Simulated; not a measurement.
# Y2Ba2Fe4O9, PBE: a self-consistent calculation at fixed positions

Program: an electronic-structure code (development build), plane waves with its own PAW datasets. The cell is a crystal's, with a point defect. It was generated, and needn't be a real material.

## Input

Lengths are in Å, energies in eV and positions fractional. Keys for the starting density, mixing and convergence are left out.

```yaml
crystal:
  lattice:
    - [4.082744, 0.030214, -0.022928]
    - [0.060204, 8.047175, 0.022852]
    - [-0.044133, 0.022076, 7.696592]
  atoms:
    - { symbol: "Y", position: [0.996649, 0.000754, 0.49929] }
    - { symbol: "Y", position: [0.00294, 0.499575, 0.503775] }
    - { symbol: Ba, position: [0.001038, 0.996571, 0.000562] }
    - { symbol: Ba, position: [0.997977, 0.487876, 0.003039] }
    - { symbol: Fe, position: [0.49581, 0.24193, 0.261672] }
    - { symbol: Fe, position: [0.518697, 0.745391, 0.263631] }
    - { symbol: Fe, position: [0.503404, 0.24971, 0.733325] }
    - { symbol: Fe, position: [0.496587, 0.753938, 0.73146] }
    - { symbol: O, position: [0.496367, 0.253615, 0.000636] }
    - { symbol: O, position: [0.508812, 0.747631, 0.000657] }
    - { symbol: O, position: [0.497308, 0.998474, 0.311702] }
    - { symbol: O, position: [0.507953, 0.49538, 0.314607] }
    - { symbol: O, position: [0.504473, 0.008876, 0.683626] }
    - { symbol: O, position: [0.998792, 0.250043, 0.307011] }
    - { symbol: O, position: [0.005895, 0.749304, 0.314756] }
    - { symbol: O, position: [0.005426, 0.25018, 0.688622] }
    - { symbol: O, position: [0.98935, 0.749043, 0.686731] }
kpoints:
  mp_grid: { grid: [5, 3, 3], shift: [0.5, 0.5, 0.0] }
magnetization:
  spin_polarized: false
scf:
  occupations: { method: fermi_dirac }
  lower_state_search: "off"
hamiltonian:
  pseudopotentials: { kind: paw }
  xc: pbe
total_charge: 1
basis:
  ecutwfc: 420
```

## Result

- Free energy: -42643.2030 eV per cell, -2508.4237 eV per atom (its zero depends on the PAW datasets)
- Energy extrapolated to zero smearing: -42642.7627 eV per cell
- Valence electrons: 159
- k-points at the start of the run: 23
- Spin: not polarised

Electrons near each atom are the smooth valence density's integral over a sphere (radii in Å: Y 1.40, Ba 1.40, Fe 1.40, O 0.95). The spheres may overlap, only waves up to 11 Å⁻¹ are summed, and the values aren't ionic charges.

| Atom | Electrons |
|---|---|
| Y 1 | 8.70 |
| Y 2 | 8.68 |
| Ba 3 | 7.30 |
| Ba 4 | 7.32 |
| Fe 5 | 15.72 |
| Fe 6 | 15.65 |
| Fe 7 | 15.60 |
| Fe 8 | 15.47 |
| O 9 | 5.56 |
| O 10 | 5.54 |
| O 11 | 5.59 |
| O 12 | 5.57 |
| O 13 | 5.59 |
| O 14 | 5.58 |
| O 15 | 5.58 |
| O 16 | 5.58 |
| O 17 | 5.58 |

Long-wave Fourier components of the smooth valence density, as its integral over the cell times exp(-iG·r), in electrons:

| h k l | d, Å | Re | Im |
|---|---|---|---|
| 0 1 0 | 8.046 | 6.27 | -0.95 |
| 0 0 1 | 7.696 | -12.2 | -5.58 |
| 0 1 1 | 5.578 | -2.27 | 4.18 |
| 0 1 -1 | 5.546 | -2.51 | -5.77 |
| 1 0 0 | 4.082 | -32.6 | 1.74 |
| 0 2 0 | 4.023 | -43.1 | -0.66 |
| 0 0 2 | 3.848 | -41.6 | 1.20 |
| 1 1 0 | 3.663 | -7.30 | 0.03 |
| 1 0 -1 | 3.623 | -11.1 | -4.51 |
| 1 -1 0 | 3.619 | -3.46 | -0.24 |
| 1 0 1 | 3.589 | -9.37 | 4.39 |
| 0 2 1 | 3.574 | -8.66 | -3.38 |
| 0 2 -1 | 3.557 | -5.38 | 5.72 |
| 0 1 2 | 3.479 | -4.52 | -2.76 |

This state isn't known to be the ground state.
